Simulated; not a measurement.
# Ru4La2, a composed functional: a self-consistent calculation at fixed positions

Program: an electronic-structure code (development build), plane waves with its own PAW datasets. The cell matches entry 1539030 of the Crystallography Open Database, at 1.037 times its volume per atom.

## Input

Lengths are in Å, energies in eV and positions fractional. Keys for the starting density, mixing and convergence are left out.

```yaml
crystal:
  lattice:
    - [0.0, 3.89850381, 3.89850381]
    - [3.89850381, 0.0, 3.89850381]
    - [3.89850381, 3.89850381, 0.0]
  atoms:
    - { symbol: Ru, position: [0.625, 0.625, 0.625] }
    - { symbol: Ru, position: [0.125, 0.625, 0.625] }
    - { symbol: Ru, position: [0.625, 0.625, 0.125] }
    - { symbol: Ru, position: [0.625, 0.125, 0.625] }
    - { symbol: La, position: [0.0, 0.0, 0.0] }
    - { symbol: La, position: [0.25, 0.25, 0.25] }
kpoints:
  mp_grid: { grid: [2, 2, 2], shift: [0, 0, 0] }
magnetization:
  spin_polarized: false
scf:
  occupations: { method: fermi_dirac }
hamiltonian:
  pseudopotentials: { kind: paw }
  xc: { preset: r2scan0, exx: 0.282 }
basis:
  ecutwfc: 500
```

## Result

The hybrid ran on the mesh above. Its free energy and density were then corrected to a 4×4×4 mesh, by adding the change that an r2SCAN run showed between the two meshes.

- Free energy: -36084.8241 eV per cell, -6014.1374 eV per atom (its zero depends on the PAW datasets)
- Valence electrons: 86
- k-points at the start of the run: 3
- Spin: not polarised

Electrons near each atom are the smooth valence density's integral over a sphere (radii in Å: Ru 1.40, La 1.40). The spheres may overlap, only waves up to 11 Å⁻¹ are summed, and the values aren't ionic charges.

| Atom | Electrons |
|---|---|
| Ru 1 | 15.13 |
| Ru 2 | 15.13 |
| Ru 3 | 15.13 |
| Ru 4 | 15.13 |
| La 5 | 8.26 |
| La 6 | 8.26 |

Long-wave Fourier components of the smooth valence density, as its integral over the cell times exp(-iG·r), in electrons:

| h k l | d, Å | Re | Im |
|---|---|---|---|
| 0 0 1 | 4.502 | -11.2 | 11.2 |
| 0 1 0 | 4.502 | -11.2 | 11.2 |
| 1 0 0 | 4.502 | -11.2 | 11.2 |
| 1 1 1 | 4.502 | -11.2 | -11.2 |
| 0 1 -1 | 2.757 | 6.61 | 0.00 |
| 1 0 -1 | 2.757 | 6.61 | 0.00 |
| 1 1 2 | 2.757 | 6.61 | 0.00 |
| 1 2 1 | 2.757 | 6.61 | 0.00 |
| 1 -1 0 | 2.757 | 6.61 | 0.00 |
| 2 1 1 | 2.757 | 6.61 | 0.00 |
| 0 1 2 | 2.351 | 12.7 | 12.7 |
| 0 2 1 | 2.351 | 12.7 | 12.7 |
| 1 0 2 | 2.351 | 12.7 | 12.7 |
| 1 1 -1 | 2.351 | 12.7 | -12.7 |

This state isn't known to be the ground state.
